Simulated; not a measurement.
# In2Ni3S2, RPBE: a self-consistent calculation at fixed positions

Program: an electronic-structure code (development build), plane waves with its own PAW datasets. The cell is a known structure type with other elements put in, at an estimated volume. It was generated, and needn't be a real material.

## Input

Lengths are in Å, energies in eV and positions fractional. Keys for the starting density, mixing and convergence are left out.

```yaml
crystal:
  lattice:
    - [0.0, -3.043193, 4.371074]
    - [2.577667, -1.617596, -4.371074]
    - [2.924841, 1.617596, 4.371074]
  atoms:
    - { symbol: In, position: [0.0, 0.0, 0.0] }
    - { symbol: Ni, position: [0.0, 0.5, 0.5] }
    - { symbol: Ni, position: [0.5, 0.0, 0.5] }
    - { symbol: Ni, position: [0.0, 0.0, 0.5] }
    - { symbol: S, position: [0.721, 0.279, 0.837] }
    - { symbol: S, position: [0.279, 0.721, 0.163] }
    - { symbol: In, position: [0.5, 0.5, 0.5] }
kpoints:
  mp_grid: { grid: [4, 4, 4], shift: [0.0, 0.0, 0.5] }
magnetization:
  spin_polarized: true
  magnetic_field: -5.04
scf:
  occupations: { method: cold, width: 0.0164 }
hamiltonian:
  pseudopotentials: { kind: paw }
  xc: rpbe
basis:
  ecutwfc: 420
```

## Result

- Free energy: -30560.3588 eV per cell, -4365.7655 eV per atom (its zero depends on the PAW datasets)
- Energy extrapolated to zero smearing: -30560.3586 eV per cell
- Valence electrons: 92
- k-points at the start of the run: 32 (the crystal's symmetry wasn't imposed)
- Spin: collinear
- Total spin moment of the cell: about -0.1 μB

Electrons near each atom are the smooth valence density's integral over a sphere (radii in Å: In 1.40, Ni 1.38, S 1.32). The spheres may overlap, only waves up to 11 Å⁻¹ are summed, and the values aren't ionic charges. The spin moments are the program's own, from other spheres that don't overlap.

| Atom | Electrons | Spin moment, μB |
|---|---|---|
| In 1 | 11.41 | 0.00 |
| Ni 2 | 18.09 | -0.04 |
| Ni 3 | 18.09 | -0.04 |
| Ni 4 | 18.09 | -0.04 |
| S 5 | 5.56 | 0.00 |
| S 6 | 5.56 | 0.00 |
| In 7 | 11.54 | 0.00 |

Long-wave Fourier components of the smooth valence density, as its integral over the cell times exp(-iG·r), in electrons:

| h k l | d, Å | Re | Im |
|---|---|---|---|
| 0 0 1 | 4.563 | -43.1 | 0.00 |
| 1 0 0 | 4.371 | 14.1 | 0.00 |
| 0 1 0 | 4.371 | 14.1 | 0.00 |
| 1 -1 1 | 4.371 | 14.1 | 0.00 |
| 0 1 -1 | 3.825 | -3.67 | 0.00 |
| 1 0 1 | 3.825 | -3.67 | 0.00 |
| 1 -1 0 | 3.825 | -3.67 | 0.00 |
| 1 0 -1 | 2.748 | 4.11 | 0.00 |
| 1 -1 2 | 2.748 | 4.11 | 0.00 |
| 0 1 1 | 2.748 | 4.11 | 0.00 |
| 1 1 0 | 2.663 | 4.72 | 0.00 |
| 2 -1 1 | 2.663 | 4.72 | 0.00 |
| 1 -2 1 | 2.663 | 4.72 | 0.00 |
| 0 1 -2 | 2.354 | 9.31 | 0.00 |

This state isn't known to be the ground state.
